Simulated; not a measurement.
# Br6B6Sc, a composed functional: a self-consistent calculation at fixed positions

Program: an electronic-structure code (development build), plane waves with its own PAW datasets. The cell is a known structure type with other elements put in, at an estimated volume. It was generated, and needn't be a real material.

## Input

Lengths are in Å, energies in eV and positions fractional. Keys for the starting density, mixing and convergence are left out.

```yaml
crystal:
  lattice:
    - [0.0, 0.0, 5.463609]
    - [4.598092, -4.697351, 2.731804]
    - [4.598092, 4.697351, -2.731804]
  atoms:
    - { symbol: Br, position: [0.5, 0.757, 0.757] }
    - { symbol: Br, position: [0.5, 0.243, 0.243] }
    - { symbol: B, position: [0.335, 0.165, 0.835] }
    - { symbol: B, position: [0.665, 0.835, 0.165] }
    - { symbol: B, position: [0.0, 0.336, 0.336] }
    - { symbol: B, position: [0.0, 0.664, 0.664] }
    - { symbol: Sc, position: [0.0, 0.0, 0.0] }
    - { symbol: B, position: [0.345, 0.655, 0.345] }
    - { symbol: B, position: [0.655, 0.345, 0.655] }
    - { symbol: Br, position: [0.5, 0.0, 0.5] }
    - { symbol: Br, position: [0.0, 0.0, 0.5] }
    - { symbol: Br, position: [0.5, 0.5, 0.0] }
    - { symbol: Br, position: [0.0, 0.5, 0.0] }
kpoints:
  mp_grid: { grid: [4, 3, 3], shift: [0.0, 0.5, 0.5] }
magnetization:
  spin_polarized: false
scf:
  occupations: { method: cold, width: 0.0218 }
  lower_state_search: "off"
hamiltonian:
  pseudopotentials: { kind: paw }
  xc: { exchange: { slater: 0.24, rpbe: 0.76 }, correlation: vwn5 }
total_charge: 1
basis:
  ecutwfc: 420
```

## Result

- Free energy: -19852.7853 eV per cell, -1527.1373 eV per atom (its zero depends on the PAW datasets)
- Energy extrapolated to zero smearing: -19852.7847 eV per cell
- Valence electrons: 70
- k-points at the start of the run: 14
- Spin: not polarised

Electrons near each atom are the smooth valence density's integral over a sphere (radii in Å: Br 1.40, B 1.15, Sc 1.40). The spheres may overlap, only waves up to 11 Å⁻¹ are summed, and the values aren't ionic charges.

| Atom | Electrons |
|---|---|
| Br 1 | 6.13 |
| Br 2 | 6.13 |
| B 3 | 2.06 |
| B 4 | 2.06 |
| B 5 | 1.99 |
| B 6 | 1.99 |
| Sc 7 | 9.11 |
| B 8 | 1.99 |
| B 9 | 1.99 |
| Br 10 | 6.11 |
| Br 11 | 6.10 |
| Br 12 | 6.11 |
| Br 13 | 6.10 |

Long-wave Fourier components of the smooth valence density, as its integral over the cell times exp(-iG·r), in electrons:

| h k l | d, Å | Re | Im |
|---|---|---|---|
| 0 0 1 | 6.572 | 7.06 | 0.00 |
| 0 1 0 | 6.572 | 7.06 | 0.00 |
| 1 1 -1 | 4.723 | -1.67 | 0.00 |
| 1 0 0 | 4.723 | -1.71 | 0.00 |
| 0 1 -1 | 4.697 | -0.75 | 0.00 |
| 1 0 -1 | 4.697 | 5.60 | 0.00 |
| 1 1 0 | 4.697 | 5.60 | 0.00 |
| 0 1 1 | 4.598 | -14.0 | 0.00 |
| 1 1 -2 | 3.321 | 5.22 | 0.00 |
| 1 2 -1 | 3.321 | 5.22 | 0.00 |
| 1 0 1 | 3.321 | 5.22 | 0.00 |
| 1 -1 0 | 3.321 | 5.22 | 0.00 |
| 1 0 -2 | 3.295 | 8.82 | 0.00 |
| 1 2 0 | 3.295 | 8.82 | 0.00 |

This state isn't known to be the ground state.
